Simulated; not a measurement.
# W4Te8, a composed functional: a self-consistent calculation at fixed positions

Program: an electronic-structure code (development build), plane waves with its own PAW datasets. The cell is a slab in vacuum. It was generated, and needn't be a real material.

## Input

Lengths are in Å, energies in eV and positions fractional. Keys for the starting density, mixing and convergence are left out.

```yaml
crystal:
  lattice:
    - [6.276229, 0.0, 0.0]
    - [0.010154, -14.471286, 0.0]
    - [0.0, 0.0, 13.383255]
  atoms:
    - { symbol: W, position: [0.551213, 0.978433, 0.014508], spin: 1.0 }
    - { symbol: W, position: [0.462019, 0.483267, 0.006542], spin: -1.0 }
    - { symbol: W, position: [0.897244, 0.964074, 0.134742], spin: 1.0 }
    - { symbol: W, position: [0.097752, 0.463977, 0.145527], spin: -1.0 }
    - { symbol: Te, position: [0.312644, 0.042823, 0.179066] }
    - { symbol: Te, position: [0.720829, 0.546912, 0.150628] }
    - { symbol: Te, position: [0.345006, 0.321521, 0.107103] }
    - { symbol: Te, position: [0.652315, 0.816156, 0.089495] }
    - { symbol: Te, position: [0.847685, 0.318268, 0.245034] }
    - { symbol: Te, position: [0.147568, 0.839788, 0.233012] }
    - { symbol: Te, position: [0.860737, 0.113076, 0.059289] }
    - { symbol: Te, position: [0.212463, 0.610523, 0.061463] }
kpoints:
  mp_grid: { grid: [3, 2, 1], shift: [0.5, 0.0, 0.0] }
magnetization:
  spin_polarized: true
scf:
  occupations: { method: fermi_dirac }
hamiltonian:
  pseudopotentials: { kind: paw }
  xc: { exchange: pbe, correlation: lyp }
basis:
  ecutwfc: 420
```

## Result

- Free energy: -97283.3754 eV per cell, -8106.9479 eV per atom (its zero depends on the PAW datasets)
- Energy extrapolated to zero smearing: -97283.2001 eV per cell
- Valence electrons: 184
- k-points at the start of the run: 4
- Spin: collinear
- Total spin moment of the cell: about -0.4 μB

Electrons near each atom are the smooth valence density's integral over a sphere (radii in Å: W 1.40, Te 1.40). The spheres may overlap, only waves up to 11 Å⁻¹ are summed, and the values aren't ionic charges. The spin moments are the program's own, from other spheres that don't overlap.

| Atom | Electrons | Spin moment, μB |
|---|---|---|
| W 1 | 12.23 | 0.22 |
| W 2 | 12.28 | -0.59 |
| W 3 | 12.44 | 0.63 |
| W 4 | 12.34 | -0.69 |
| Te 5 | 14.02 | 0.00 |
| Te 6 | 14.15 | 0.02 |
| Te 7 | 14.09 | 0.03 |
| Te 8 | 14.14 | -0.01 |
| Te 9 | 13.95 | 0.09 |
| Te 10 | 14.03 | -0.02 |
| Te 11 | 14.27 | -0.02 |
| Te 12 | 14.31 | 0.02 |

Long-wave Fourier components of the smooth valence density, as its integral over the cell times exp(-iG·r), in electrons:

| h k l | d, Å | Re | Im |
|---|---|---|---|
| 0 1 0 | 14.471 | 1.29 | -0.22 |
| 0 0 1 | 13.383 | 116 | -109 |
| 0 1 1 | 9.825 | -3.20 | 0.92 |
| 0 1 -1 | 9.825 | 1.25 | 5.35 |
| 0 2 0 | 7.236 | 40.6 | 18.8 |
| 0 0 2 | 6.692 | 7.92 | -101 |
| 0 2 1 | 6.365 | 58.0 | -16.5 |
| 0 2 -1 | 6.365 | 16.0 | 12.6 |
| 1 0 0 | 6.276 | 1.46 | -0.55 |
| 0 1 2 | 6.074 | -0.99 | 5.88 |
| 0 1 -2 | 6.074 | -5.37 | 4.59 |
| 1 1 0 | 5.760 | 6.15 | 7.94 |
| 1 -1 0 | 5.756 | -0.34 | 15.7 |
| 1 0 1 | 5.682 | -16.2 | -16.0 |

A later search on this cell and these settings reached a state 1.6 meV per atom lower, so the state above isn't the ground state.
